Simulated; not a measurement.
# Ca2Cu2O4, r2SCAN: a self-consistent calculation at fixed positions

Program: an electronic-structure code (development build), plane waves with its own PAW datasets. The cell matches entry 1525980 of the Crystallography Open Database, at 1.006 times its volume per atom.

## Input

Lengths are in Å, energies in eV and positions fractional. Keys for the starting density, mixing and convergence are left out.

```yaml
crystal:
  lattice:
    - [3.90427641, 3.90427641, 0.0]
    - [3.90427641, -3.90427641, 0.0]
    - [0.0, 0.0, 3.21699552]
  atoms:
    - { symbol: Ca, position: [0.0, 0.5, 0.5], spin: 0.0 }
    - { symbol: Ca, position: [0.5, 0.0, 0.5], spin: 0.0 }
    - { symbol: Cu, position: [0.0, 0.0, 0.0], spin: 1.0 }
    - { symbol: Cu, position: [0.5, 0.5, 0.0], spin: -1.0 }
    - { symbol: O, position: [0.25, 0.75, 0.0], spin: 0.0 }
    - { symbol: O, position: [0.75, 0.25, 0.0], spin: 0.0 }
    - { symbol: O, position: [0.25, 0.25, 0.0], spin: 0.0 }
    - { symbol: O, position: [0.75, 0.75, 0.0], spin: 0.0 }
kpoints:
  mp_grid: { grid: [3, 3, 6], shift: [0.5, 0.5, 0.5] }
magnetization:
  spin_polarized: true
scf:
  occupations: { method: cold, width: 0.017 }
hamiltonian:
  pseudopotentials: { kind: paw }
  xc: r2scan
basis:
  ecutwfc: 500
```

## Result

- Free energy: -19185.6392 eV per cell, -2398.2049 eV per atom (its zero depends on the PAW datasets)
- Energy extrapolated to zero smearing: -19185.6392 eV per cell
- Valence electrons: 82
- k-points at the start of the run: 9
- Spin: collinear
- Total spin moment of the cell: about 0.0 μB

Electrons near each atom are the smooth valence density's integral over a sphere (radii in Å: Ca 1.40, Cu 1.40, O 0.95). The spheres may overlap, only waves up to 11 Å⁻¹ are summed, and the values aren't ionic charges. The spin moments are the program's own, from other spheres that don't overlap.

| Atom | Electrons | Spin moment, μB |
|---|---|---|
| Ca 1 | 8.58 | 0.00 |
| Ca 2 | 8.58 | 0.00 |
| Cu 3 | 19.02 | 0.51 |
| Cu 4 | 19.02 | -0.51 |
| O 5 | 5.72 | 0.00 |
| O 6 | 5.72 | 0.00 |
| O 7 | 5.72 | 0.00 |
| O 8 | 5.72 | 0.00 |

Long-wave Fourier components of the smooth valence density, as its integral over the cell times exp(-iG·r), in electrons:

| h k l | d, Å | Re | Im |
|---|---|---|---|
| 1 1 0 | 3.904 | 18.1 | 0.00 |
| 1 -1 0 | 3.904 | 18.1 | 0.00 |
| 0 0 1 | 3.217 | 36.8 | 0.00 |
| 2 0 0 | 2.761 | 21.1 | 0.00 |
| 0 2 0 | 2.761 | 21.1 | 0.00 |
| 1 1 1 | 2.483 | 35.6 | 0.00 |
| 1 1 -1 | 2.483 | 35.6 | 0.00 |
| 1 -1 1 | 2.483 | 35.6 | 0.00 |
| 1 -1 -1 | 2.483 | 35.6 | 0.00 |
| 0 2 1 | 2.095 | 3.08 | 0.00 |
| 0 2 -1 | 2.095 | 3.08 | 0.00 |
| 2 0 1 | 2.095 | 3.08 | 0.00 |
| 2 0 -1 | 2.095 | 3.08 | 0.00 |
| 2 2 0 | 1.952 | 41.1 | 0.00 |

This state isn't known to be the ground state.
